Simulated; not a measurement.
# BiAu4, r2SCAN: a self-consistent calculation at fixed positions

Program: an electronic-structure code (development build), plane waves with its own PAW datasets. The cell is a crystal's, with a point defect. It was generated, and needn't be a real material.

## Input

Lengths are in Å, energies in eV and positions fractional. Keys for the starting density, mixing and convergence are left out.

```yaml
crystal:
  lattice:
    - [-0.018787, 3.89196, 3.931703]
    - [3.865983, 0.045753, 3.867163]
    - [3.886352, 3.847788, 0.025384]
  atoms:
    - { symbol: Bi, position: [0.268801, 0.225317, 0.31492] }
    - { symbol: Au, position: [0.658991, 0.59141, 0.614765] }
    - { symbol: Au, position: [0.100902, 0.661876, 0.625862] }
    - { symbol: Au, position: [0.588945, 0.622876, 0.131086] }
    - { symbol: Au, position: [0.618109, 0.086004, 0.639889] }
kpoints:
  mp_grid: { grid: [4, 4, 4], shift: [0.0, 0.5, 0.5] }
magnetization:
  spin_polarized: false
scf:
  occupations: { method: fermi_dirac }
  lower_state_search: "off"
hamiltonian:
  pseudopotentials: { kind: paw }
  xc: r2scan
basis:
  ecutwfc: 500
```

## Result

- Free energy: -65063.8520 eV per cell, -13012.7704 eV per atom (its zero depends on the PAW datasets)
- Energy extrapolated to zero smearing: -65063.8037 eV per cell
- Valence electrons: 91
- k-points at the start of the run: 32
- Spin: not polarised

Electrons near each atom are the smooth valence density's integral over a sphere (radii in Å: Bi 1.40, Au 1.40). The spheres may overlap, only waves up to 11 Å⁻¹ are summed, and the values aren't ionic charges.

| Atom | Electrons |
|---|---|
| Bi 1 | 12.72 |
| Au 2 | 17.94 |
| Au 3 | 17.98 |
| Au 4 | 17.97 |
| Au 5 | 18.06 |

Long-wave Fourier components of the smooth valence density, as its integral over the cell times exp(-iG·r), in electrons:

| h k l | d, Å | Re | Im |
|---|---|---|---|
| 1 0 0 | 4.521 | -21.3 | 11.3 |
| 1 1 1 | 4.492 | -14.3 | -13.5 |
| 0 0 1 | 4.452 | -25.5 | 11.3 |
| 0 1 0 | 4.422 | -16.7 | 13.1 |
| 1 1 0 | 3.886 | -9.38 | -0.60 |
| 0 1 1 | 3.885 | -10.8 | 3.23 |
| 1 0 1 | 3.846 | -15.9 | 4.71 |
| 2 1 1 | 2.766 | 5.14 | 4.67 |
| 1 0 -1 | 2.761 | 6.81 | -4.01 |
| 1 1 2 | 2.734 | 5.16 | -7.92 |
| 1 2 1 | 2.734 | 7.53 | -10.1 |
| 1 -1 0 | 2.733 | 6.58 | -5.92 |
| 0 1 -1 | 2.702 | 6.11 | -1.23 |
| 2 1 0 | 2.363 | 13.0 | 18.0 |

This state isn't known to be the ground state.
